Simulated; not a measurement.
# Sr3P4Y4, r2SCAN: a self-consistent calculation at fixed positions

Program: an electronic-structure code (development build), plane waves with its own PAW datasets. The cell is a known structure type with other elements put in, at an estimated volume. It was generated, and needn't be a real material.

## Input

Lengths are in Å, energies in eV and positions fractional. Keys for the starting density, mixing and convergence are left out.

```yaml
crystal:
  lattice:
    - [0.0, 4.944925, 0.0]
    - [0.0, 0.0, 7.599782]
    - [8.02537, 2.472462, -3.799891]
  atoms:
    - { symbol: Sr, position: [0.5, 0.0, 0.0] }
    - { symbol: P, position: [0.0, 0.312, 0.0] }
    - { symbol: P, position: [0.0, 0.688, 0.0] }
    - { symbol: P, position: [0.288, 0.212, 0.424] }
    - { symbol: P, position: [0.712, 0.788, 0.576] }
    - { symbol: Sr, position: [0.369, 0.631, 0.262] }
    - { symbol: Sr, position: [0.631, 0.369, 0.738] }
    - { symbol: "Y", position: [0.82, 0.37, 0.36] }
    - { symbol: "Y", position: [0.18, 0.01, 0.64] }
    - { symbol: "Y", position: [0.82, 0.99, 0.36] }
    - { symbol: "Y", position: [0.18, 0.63, 0.64] }
kpoints:
  mp_grid: { grid: [4, 3, 3], shift: [0.0, 0.0, 0.0] }
magnetization:
  spin_polarized: false
scf:
  occupations: { method: fermi_dirac, width: 0.0739 }
  lower_state_search: "off"
hamiltonian:
  pseudopotentials: { kind: paw }
  xc: r2scan
basis:
  ecutwfc: 500
```

## Result

- Free energy: -29148.0966 eV per cell, -2649.8270 eV per atom (its zero depends on the PAW datasets)
- Energy extrapolated to zero smearing: -29148.0089 eV per cell
- Valence electrons: 94
- k-points at the start of the run: 14
- Spin: not polarised

Electrons near each atom are the smooth valence density's integral over a sphere (radii in Å: Sr 1.40, P 1.39, Y 1.40). The spheres may overlap, only waves up to 11 Å⁻¹ are summed, and the values aren't ionic charges.

| Atom | Electrons |
|---|---|
| Sr 1 | 7.97 |
| P 2 | 4.24 |
| P 3 | 4.24 |
| P 4 | 4.52 |
| P 5 | 4.52 |
| Sr 6 | 8.06 |
| Sr 7 | 8.06 |
| Y 8 | 9.02 |
| Y 9 | 9.02 |
| Y 10 | 9.02 |
| Y 11 | 9.02 |

Long-wave Fourier components of the smooth valence density, as its integral over the cell times exp(-iG·r), in electrons:

| h k l | d, Å | Re | Im |
|---|---|---|---|
| 0 0 1 | 8.025 | -16.3 | 0.00 |
| 0 1 0 | 6.869 | 1.71 | 0.00 |
| 0 1 -1 | 6.869 | 1.71 | 0.00 |
| 1 0 0 | 4.726 | 2.45 | 0.00 |
| 1 0 1 | 4.726 | 2.45 | 0.00 |
| 0 1 1 | 4.375 | -0.51 | 0.00 |
| 0 1 -2 | 4.375 | -0.51 | 0.00 |
| 1 1 0 | 4.145 | 8.50 | 0.00 |
| 1 -1 1 | 4.145 | 8.50 | 0.00 |
| 0 0 2 | 4.013 | -1.51 | 0.00 |
| 0 2 -1 | 3.800 | -0.15 | 0.00 |
| 1 1 1 | 3.683 | -9.94 | 0.00 |
| 1 1 -1 | 3.683 | -9.93 | 0.00 |
| 1 -1 0 | 3.683 | -9.93 | 0.00 |

This state isn't known to be the ground state.
